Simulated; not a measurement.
# Mn4O8H4, PBE: a self-consistent calculation at fixed positions

Program: an electronic-structure code (development build), plane waves with its own PAW datasets. The cell is strained, with displaced atoms. It was generated, and needn't be a real material.

## Input

Lengths are in Å, energies in eV and positions fractional. Keys for the starting density, mixing and convergence are left out.

```yaml
crystal:
  lattice:
    - [10.855958, 0.118474, -0.016392]
    - [0.031887, 2.805394, -0.027747]
    - [-0.006998, -0.044012, 4.734355]
  atoms:
    - { symbol: Mn, position: [0.145887, 0.291683, 0.953974] }
    - { symbol: Mn, position: [0.356578, 0.748285, 0.450981] }
    - { symbol: Mn, position: [0.644902, 0.247151, 0.557082] }
    - { symbol: Mn, position: [0.861592, 0.766779, 0.040766] }
    - { symbol: O, position: [0.811062, 0.253776, 0.285696] }
    - { symbol: O, position: [0.68509, 0.77976, 0.794348] }
    - { symbol: O, position: [0.312059, 0.25413, 0.19293] }
    - { symbol: O, position: [0.176473, 0.744418, 0.692599] }
    - { symbol: O, position: [0.933397, 0.219681, 0.793471] }
    - { symbol: O, position: [0.574437, 0.779657, 0.29776] }
    - { symbol: O, position: [0.425786, 0.224414, 0.684579] }
    - { symbol: O, position: [0.065408, 0.787013, 0.188249] }
    - { symbol: H, position: [0.892333, 0.230582, 0.590258] }
    - { symbol: H, position: [0.599284, 0.744881, 0.116762] }
    - { symbol: H, position: [0.395163, 0.258281, 0.889174] }
    - { symbol: H, position: [0.103119, 0.761179, 0.380284] }
kpoints:
  mp_grid: { grid: [2, 6, 4], shift: [0.0, 0.0, 0.5] }
magnetization:
  spin_polarized: false
scf:
  occupations: { method: fermi_dirac }
  lower_state_search: "off"
hamiltonian:
  pseudopotentials: { kind: paw }
  xc: pbe
basis:
  ecutwfc: 420
```

## Result

- Free energy: -20194.6769 eV per cell, -1262.1673 eV per atom (its zero depends on the PAW datasets)
- Energy extrapolated to zero smearing: -20194.3262 eV per cell
- Valence electrons: 112
- k-points at the start of the run: 24
- Spin: not polarised

Electrons near each atom are the smooth valence density's integral over a sphere (radii in Å: Mn 1.40, O 0.95, H 0.66). The spheres may overlap, only waves up to 11 Å⁻¹ are summed, and the values aren't ionic charges.

| Atom | Electrons |
|---|---|
| Mn 1 | 15.14 |
| Mn 2 | 15.13 |
| Mn 3 | 15.24 |
| Mn 4 | 15.10 |
| O 5 | 5.64 |
| O 6 | 5.68 |
| O 7 | 5.64 |
| O 8 | 5.64 |
| O 9 | 5.78 |
| O 10 | 5.92 |
| O 11 | 5.84 |
| O 12 | 5.84 |
| H 13 | 0.85 |
| H 14 | 1.24 |
| H 15 | 0.91 |
| H 16 | 0.98 |

Long-wave Fourier components of the smooth valence density, as its integral over the cell times exp(-iG·r), in electrons:

| h k l | d, Å | Re | Im |
|---|---|---|---|
| 1 0 0 | 10.854 | 0.78 | -0.15 |
| 2 0 0 | 5.427 | -12.0 | -0.33 |
| 0 0 1 | 4.734 | 0.41 | 0.76 |
| 1 0 -1 | 4.343 | 31.8 | -0.28 |
| 1 0 1 | 4.335 | 30.4 | 0.23 |
| 3 0 0 | 3.618 | 1.68 | 0.37 |
| 2 0 -1 | 3.572 | -10.7 | 0.08 |
| 2 0 1 | 3.563 | 11.2 | 0.14 |
| 3 0 -1 | 2.878 | -28.3 | 1.76 |
| 3 0 1 | 2.871 | -27.1 | 1.94 |
| 0 1 0 | 2.804 | 2.32 | 0.20 |
| 1 1 0 | 2.730 | -0.84 | 4.55 |
| 4 0 0 | 2.713 | -40.6 | 1.67 |
| 1 -1 0 | 2.701 | -0.90 | 3.17 |

This state isn't known to be the ground state.
